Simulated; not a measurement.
# Ni2Dy2O6N, PBE: a self-consistent calculation at fixed positions

Program: an electronic-structure code (development build), plane waves with its own PAW datasets. The cell is a crystal's, with a point defect. It was generated, and needn't be a real material.

## Input

Lengths are in Å, energies in eV and positions fractional. Keys for the starting density, mixing and convergence are left out.

```yaml
crystal:
  lattice:
    - [2.735261, 4.733075, -0.004472]
    - [-2.761249, 4.748078, -0.009264]
    - [-2.748194, 1.580421, 5.040241]
  atoms:
    - { symbol: Ni, position: [0.374939, 0.26527, 0.079864] }
    - { symbol: Ni, position: [0.625692, 0.724945, 0.95233] }
    - { symbol: Dy, position: [0.142753, 0.733661, 0.442547] }
    - { symbol: Dy, position: [0.848646, 0.288226, 0.551605] }
    - { symbol: O, position: [0.548472, 0.241481, 0.715601] }
    - { symbol: O, position: [0.24096, 0.809618, 0.755586] }
    - { symbol: O, position: [0.973279, 0.484548, 0.738712] }
    - { symbol: O, position: [0.444645, 0.794817, 0.273806] }
    - { symbol: O, position: [0.772706, 0.181414, 0.244846] }
    - { symbol: O, position: [0.03802, 0.551443, 0.257616] }
    - { symbol: "N", position: [0.494728, 0.013582, 0.505413] }
kpoints:
  mp_grid: { grid: [4, 5, 4], shift: [0.0, 0.5, 0.5] }
magnetization:
  spin_polarized: false
scf:
  occupations: { method: fermi_dirac }
  lower_state_search: "off"
hamiltonian:
  pseudopotentials: { kind: paw }
  xc: pbe
basis:
  ecutwfc: 420
```

## Result

- Free energy: -36665.8925 eV per cell, -3333.2630 eV per atom (its zero depends on the PAW datasets)
- Energy extrapolated to zero smearing: -36665.2496 eV per cell
- Valence electrons: 117
- k-points at the start of the run: 40
- Spin: not polarised

Electrons near each atom are the smooth valence density's integral over a sphere (radii in Å: Ni 1.38, Dy 1.40, O 0.95, N 1.02). The spheres may overlap, only waves up to 11 Å⁻¹ are summed, and the values aren't ionic charges.

| Atom | Electrons |
|---|---|
| Ni 1 | 17.21 |
| Ni 2 | 17.12 |
| Dy 3 | 18.71 |
| Dy 4 | 18.46 |
| O 5 | 5.62 |
| O 6 | 5.60 |
| O 7 | 5.54 |
| O 8 | 5.64 |
| O 9 | 5.65 |
| O 10 | 5.56 |
| N 11 | 4.25 |

Long-wave Fourier components of the smooth valence density, as its integral over the cell times exp(-iG·r), in electrons:

| h k l | d, Å | Re | Im |
|---|---|---|---|
| 0 0 1 | 5.045 | -8.24 | -3.46 |
| 0 1 1 | 4.543 | -1.04 | -0.56 |
| 1 1 0 | 4.527 | 0.54 | -0.10 |
| 1 0 0 | 4.527 | -5.57 | -0.21 |
| 0 1 0 | 4.038 | -9.32 | 0.98 |
| 1 0 -1 | 4.019 | -20.0 | -0.62 |
| 1 1 1 | 4.012 | -18.0 | 0.40 |
| 1 1 -1 | 2.961 | -39.4 | -2.29 |
| 0 1 2 | 2.959 | -37.1 | 3.16 |
| 1 0 1 | 2.958 | -37.2 | 1.21 |
| 1 -1 -1 | 2.748 | 41.0 | 3.63 |
| 1 2 1 | 2.746 | 38.5 | -2.19 |
| 2 1 0 | 2.733 | 39.7 | 1.92 |
| 0 1 -1 | 2.559 | -1.40 | 2.92 |

This state isn't known to be the ground state.
